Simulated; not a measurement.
# Hf2Br2N2H6, a composed functional: a self-consistent calculation at fixed positions

Program: an electronic-structure code (development build), plane waves with its own PAW datasets. The cell is a known structure type with other elements put in, then strained and with its atoms displaced. It was generated, and needn't be a real material.

## Input

Lengths are in Å, energies in eV and positions fractional. Keys for the starting density, mixing and convergence are left out.

```yaml
crystal:
  lattice:
    - [4.203543, 0.049696, -0.038986]
    - [0.069607, 6.127789, -0.103961]
    - [-0.952651, -0.129098, 6.677702]
  atoms:
    - { symbol: Hf, position: [0.6354, 0.24188, 0.021291] }
    - { symbol: Hf, position: [0.34625, 0.741564, 0.969309] }
    - { symbol: Br, position: [0.029978, 0.241291, 0.758572] }
    - { symbol: Br, position: [0.949845, 0.748704, 0.224982] }
    - { symbol: "N", position: [0.466039, 0.250766, 0.321839] }
    - { symbol: "N", position: [0.519752, 0.741134, 0.689127] }
    - { symbol: H, position: [0.628468, 0.242816, 0.423311] }
    - { symbol: H, position: [0.380369, 0.746252, 0.571852] }
    - { symbol: H, position: [0.315689, 0.395215, 0.308943] }
    - { symbol: H, position: [0.657039, 0.882969, 0.68466] }
    - { symbol: H, position: [0.668999, 0.599576, 0.688022] }
    - { symbol: H, position: [0.342799, 0.10417, 0.315946] }
kpoints:
  mp_grid: { grid: [4, 3, 3], shift: [0.0, 0.0, 0.5] }
magnetization:
  spin_polarized: false
scf:
  occupations: { method: fermi_dirac }
  lower_state_search: "off"
hamiltonian:
  pseudopotentials: { kind: paw }
  xc: { exchange: pbe, correlation: none }
basis:
  ecutwfc: 420
```

## Result

- Free energy: -37525.5566 eV per cell, -3127.1297 eV per atom (its zero depends on the PAW datasets)
- Energy extrapolated to zero smearing: -37525.4257 eV per cell
- Valence electrons: 82
- k-points at the start of the run: 19
- Spin: not polarised

Electrons near each atom are the smooth valence density's integral over a sphere (radii in Å: Hf 1.40, Br 1.40, N 1.02, H 0.66). The spheres may overlap, only waves up to 11 Å⁻¹ are summed, and the values aren't ionic charges.

| Atom | Electrons |
|---|---|
| Hf 1 | 23.93 |
| Hf 2 | 24.02 |
| Br 3 | 6.16 |
| Br 4 | 6.17 |
| N 5 | 5.58 |
| N 6 | 5.60 |
| H 7 | 1.23 |
| H 8 | 1.19 |
| H 9 | 0.85 |
| H 10 | 0.89 |
| H 11 | 0.88 |
| H 12 | 0.91 |

Long-wave Fourier components of the smooth valence density, as its integral over the cell times exp(-iG·r), in electrons:

| h k l | d, Å | Re | Im |
|---|---|---|---|
| 0 0 1 | 6.666 | 41.2 | 1.53 |
| 0 1 0 | 6.124 | -0.10 | 0.00 |
| 0 1 -1 | 4.589 | 7.63 | 0.88 |
| 0 1 1 | 4.434 | -7.56 | 0.20 |
| 1 0 0 | 4.155 | -27.5 | -1.33 |
| 1 0 -1 | 3.791 | -23.0 | -0.48 |
| 1 1 0 | 3.467 | 26.4 | 2.97 |
| 1 -1 0 | 3.410 | -25.7 | -0.01 |
| 0 0 2 | 3.333 | 22.8 | 1.72 |
| 1 0 1 | 3.311 | -14.1 | -1.34 |
| 1 1 -1 | 3.276 | 10.6 | 0.99 |
| 1 -1 -1 | 3.172 | -10.9 | 0.65 |
| 0 2 0 | 3.062 | -48.2 | -4.40 |
| 0 1 -2 | 2.971 | 2.95 | -0.52 |

This state isn't known to be the ground state.
